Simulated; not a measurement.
# Cr2C2N6, a composed functional: a self-consistent calculation at fixed positions

Program: an electronic-structure code (development build), plane waves with its own PAW datasets. The cell is a known structure type with other elements put in, at an estimated volume. It was generated, and needn't be a real material.

## Input

Lengths are in Å, energies in eV and positions fractional. Keys for the starting density, mixing and convergence are left out.

```yaml
crystal:
  lattice:
    - [4.59966721, 0.0, 0.0]
    - [-2.29983361, 3.98343518, 0.0]
    - [-2.29983361, 1.32781206, 4.50907894]
  atoms:
    - { symbol: Cr, position: [0.0, 0.0, 0.0] }
    - { symbol: Cr, position: [0.5, 0.5, 0.5] }
    - { symbol: C, position: [0.25, 0.75, 0.75] }
    - { symbol: C, position: [0.75, 0.25, 0.25] }
    - { symbol: "N", position: [0.5311, 0.75, 0.75] }
    - { symbol: "N", position: [0.25, 0.0311, 0.75] }
    - { symbol: "N", position: [0.9689, 0.4689, 0.75] }
    - { symbol: "N", position: [0.4689, 0.25, 0.25] }
    - { symbol: "N", position: [0.75, 0.9689, 0.25] }
    - { symbol: "N", position: [0.0311, 0.5311, 0.25] }
kpoints:
  mp_grid: { grid: [5, 5, 4], shift: [0.5, 0.5, 0.0] }
magnetization:
  spin_polarized: false
scf:
  occupations: { method: gaussian, width: 0.115 }
  lower_state_search: "off"
hamiltonian:
  pseudopotentials: { kind: paw }
  xc:
    exchange: { pbe: { weight: 1.0, kappa: 1.161, mu: 0.2784 } }
    correlation: pbe
basis:
  ecutwfc: 420
```

## Result

- Free energy: -9639.5281 eV per cell, -963.9528 eV per atom (its zero depends on the PAW datasets)
- Energy extrapolated to zero smearing: -9639.4899 eV per cell
- Valence electrons: 66
- k-points at the start of the run: 33
- Spin: not polarised

Electrons near each atom are the smooth valence density's integral over a sphere (radii in Å: Cr 1.40, C 1.06, N 1.02). The spheres may overlap, only waves up to 11 Å⁻¹ are summed, and the values aren't ionic charges.

| Atom | Electrons |
|---|---|
| Cr 1 | 14.07 |
| Cr 2 | 14.07 |
| C 3 | 5.76 |
| C 4 | 5.76 |
| N 5 | 5.30 |
| N 6 | 5.30 |
| N 7 | 5.30 |
| N 8 | 5.30 |
| N 9 | 5.30 |
| N 10 | 5.30 |

Long-wave Fourier components of the smooth valence density, as its integral over the cell times exp(-iG·r), in electrons:

| h k l | d, Å | Re | Im |
|---|---|---|---|
| 0 1 1 | 3.432 | 10.7 | 0.00 |
| 1 0 -1 | 3.432 | 10.7 | 0.00 |
| 1 -1 0 | 3.432 | 10.7 | 0.00 |
| 0 1 -1 | 2.578 | 23.8 | 0.00 |
| 1 0 1 | 2.578 | 23.8 | 0.00 |
| 1 -1 -2 | 2.578 | 23.8 | 0.00 |
| 2 -1 -1 | 2.300 | 11.3 | 0.00 |
| 1 1 0 | 2.300 | 11.3 | 0.00 |
| 1 -2 -1 | 2.300 | 11.3 | 0.00 |
| 0 0 2 | 2.255 | -3.54 | 0.00 |
| 1 1 1 | 2.049 | 10.3 | 0.00 |
| 1 1 -1 | 2.049 | -10.3 | 0.00 |
| 1 -2 0 | 2.049 | 10.3 | 0.00 |
| 2 -1 0 | 2.049 | -10.3 | 0.00 |

This state isn't known to be the ground state.
